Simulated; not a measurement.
# GdAl2B2, PBE: a self-consistent calculation at fixed positions

Program: an electronic-structure code (development build), plane waves with its own PAW datasets. The cell is a known structure type with other elements put in, then strained and with its atoms displaced. It was generated, and needn't be a real material.

## Input

Lengths are in Å, energies in eV and positions fractional. Keys for the starting density, mixing and convergence are left out.

```yaml
crystal:
  lattice:
    - [1.959498, 3.418569, 0.031388]
    - [-1.977858, 3.429169, 0.009676]
    - [0.034432, 0.037597, 6.183456]
  atoms:
    - { symbol: Gd, position: [0.993295, 0.016273, 0.008323] }
    - { symbol: Al, position: [0.33583, 0.323862, 0.640892] }
    - { symbol: Al, position: [0.654238, 0.680952, 0.367724] }
    - { symbol: B, position: [0.320939, 0.342256, 0.254074] }
    - { symbol: B, position: [0.668418, 0.669252, 0.732366] }
kpoints:
  mp_grid: { grid: [5, 5, 3], shift: [0.0, 0.5, 0.0] }
magnetization:
  spin_polarized: false
scf:
  occupations: { method: fermi_dirac, width: 0.0818 }
  lower_state_search: "off"
hamiltonian:
  pseudopotentials: { kind: paw }
  xc: pbe
basis:
  ecutwfc: 420
```

## Result

- Free energy: -10712.4707 eV per cell, -2142.4941 eV per atom (its zero depends on the PAW datasets)
- Energy extrapolated to zero smearing: -10712.1631 eV per cell
- Valence electrons: 30
- k-points at the start of the run: 38
- Spin: not polarised

Electrons near each atom are the smooth valence density's integral over a sphere (radii in Å: Gd 1.40, Al 1.40, B 1.15). The spheres may overlap, only waves up to 11 Å⁻¹ are summed, and the values aren't ionic charges.

| Atom | Electrons |
|---|---|
| Gd 1 | 15.84 |
| Al 2 | 2.17 |
| Al 3 | 2.21 |
| B 4 | 2.62 |
| B 5 | 2.64 |

Long-wave Fourier components of the smooth valence density, as its integral over the cell times exp(-iG·r), in electrons:

| h k l | d, Å | Re | Im |
|---|---|---|---|
| 0 0 1 | 6.183 | 12.5 | -0.75 |
| 1 1 0 | 3.424 | 8.95 | -0.73 |
| 0 1 0 | 3.421 | 9.08 | -1.10 |
| 1 0 0 | 3.405 | 9.14 | 0.43 |
| 0 0 2 | 3.091 | 7.62 | -1.40 |
| 1 1 1 | 3.011 | 12.7 | -1.07 |
| 1 0 1 | 3.003 | 9.04 | -0.31 |
| 0 1 -1 | 2.998 | 12.6 | -0.74 |
| 0 1 1 | 2.989 | 8.93 | -1.69 |
| 1 1 -1 | 2.980 | 9.06 | 0.08 |
| 1 0 -1 | 2.963 | 12.6 | 0.93 |
| 1 1 2 | 2.308 | 8.60 | -1.26 |
| 1 0 2 | 2.307 | 8.84 | -0.39 |
| 0 1 -2 | 2.298 | 8.62 | -0.03 |

This state isn't known to be the ground state.
